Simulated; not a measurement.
# Ba2F2Zn2P2, a composed functional: a self-consistent calculation at fixed positions

Program: an electronic-structure code (development build), plane waves with its own PAW datasets. The cell is a known structure type with other elements put in, at an estimated volume, with no exact symmetry. It was generated, and needn't be a real material.

## Input

Lengths are in Å, energies in eV and positions fractional. Keys for the starting density, mixing and convergence are left out.

```yaml
crystal:
  lattice:
    - [4.23945936, -0.04418287, 0.04471804]
    - [-0.04418287, 4.25592746, -0.03102676]
    - [0.0985259, -0.06836046, 9.46528646]
  atoms:
    - { symbol: Ba, position: [0.690754, 0.767894, 0.358871] }
    - { symbol: Ba, position: [0.225451, 0.27473, 0.62689] }
    - { symbol: F, position: [0.202359, 0.716458, 0.500724] }
    - { symbol: F, position: [0.728764, 0.287715, 0.507958] }
    - { symbol: Zn, position: [0.22117, 0.7521, 0.996611] }
    - { symbol: Zn, position: [0.725864, 0.249859, 0.983132] }
    - { symbol: P, position: [0.177668, 0.220984, 0.140837] }
    - { symbol: P, position: [0.742102, 0.768954, 0.82897] }
kpoints:
  mp_grid: { grid: [4, 4, 2], shift: [0.0, 0.0, 0.0] }
magnetization:
  spin_polarized: false
scf:
  occupations: { method: fermi_dirac }
  lower_state_search: "off"
hamiltonian:
  pseudopotentials: { kind: paw }
  xc: { exchange: slater, correlation: pbe }
basis:
  ecutwfc: 420
```

## Result

- Free energy: -20855.2139 eV per cell, -2606.9017 eV per atom (its zero depends on the PAW datasets)
- Energy extrapolated to zero smearing: -20855.2122 eV per cell
- Valence electrons: 68
- k-points at the start of the run: 20
- Spin: not polarised

Electrons near each atom are the smooth valence density's integral over a sphere (radii in Å: Ba 1.40, F 0.96, Zn 1.40, P 1.39). The spheres may overlap, only waves up to 11 Å⁻¹ are summed, and the values aren't ionic charges.

| Atom | Electrons |
|---|---|
| Ba 1 | 7.38 |
| Ba 2 | 7.48 |
| F 3 | 6.72 |
| F 4 | 6.71 |
| Zn 5 | 11.19 |
| Zn 6 | 11.20 |
| P 7 | 4.35 |
| P 8 | 4.31 |

Long-wave Fourier components of the smooth valence density, as its integral over the cell times exp(-iG·r), in electrons:

| h k l | d, Å | Re | Im |
|---|---|---|---|
| 0 0 1 | 9.463 | 2.66 | 1.84 |
| 0 0 2 | 4.731 | 28.8 | 1.19 |
| 0 1 0 | 4.255 | -1.94 | 0.05 |
| 1 0 0 | 4.238 | 1.36 | 0.23 |
| 0 1 -1 | 3.901 | -0.41 | 1.12 |
| 1 0 1 | 3.898 | 2.37 | 0.81 |
| 0 1 1 | 3.860 | 7.43 | -1.23 |
| 1 0 -1 | 3.838 | -1.11 | -0.67 |
| 1 0 2 | 3.190 | -10.3 | -4.33 |
| 0 1 -2 | 3.186 | 7.42 | -2.09 |
| 0 0 3 | 3.154 | 8.06 | 3.93 |
| 0 1 2 | 3.142 | -12.4 | -0.09 |
| 1 0 -2 | 3.125 | 12.5 | 1.67 |
| 1 -1 0 | 3.034 | -17.3 | -1.89 |

This state isn't known to be the ground state.
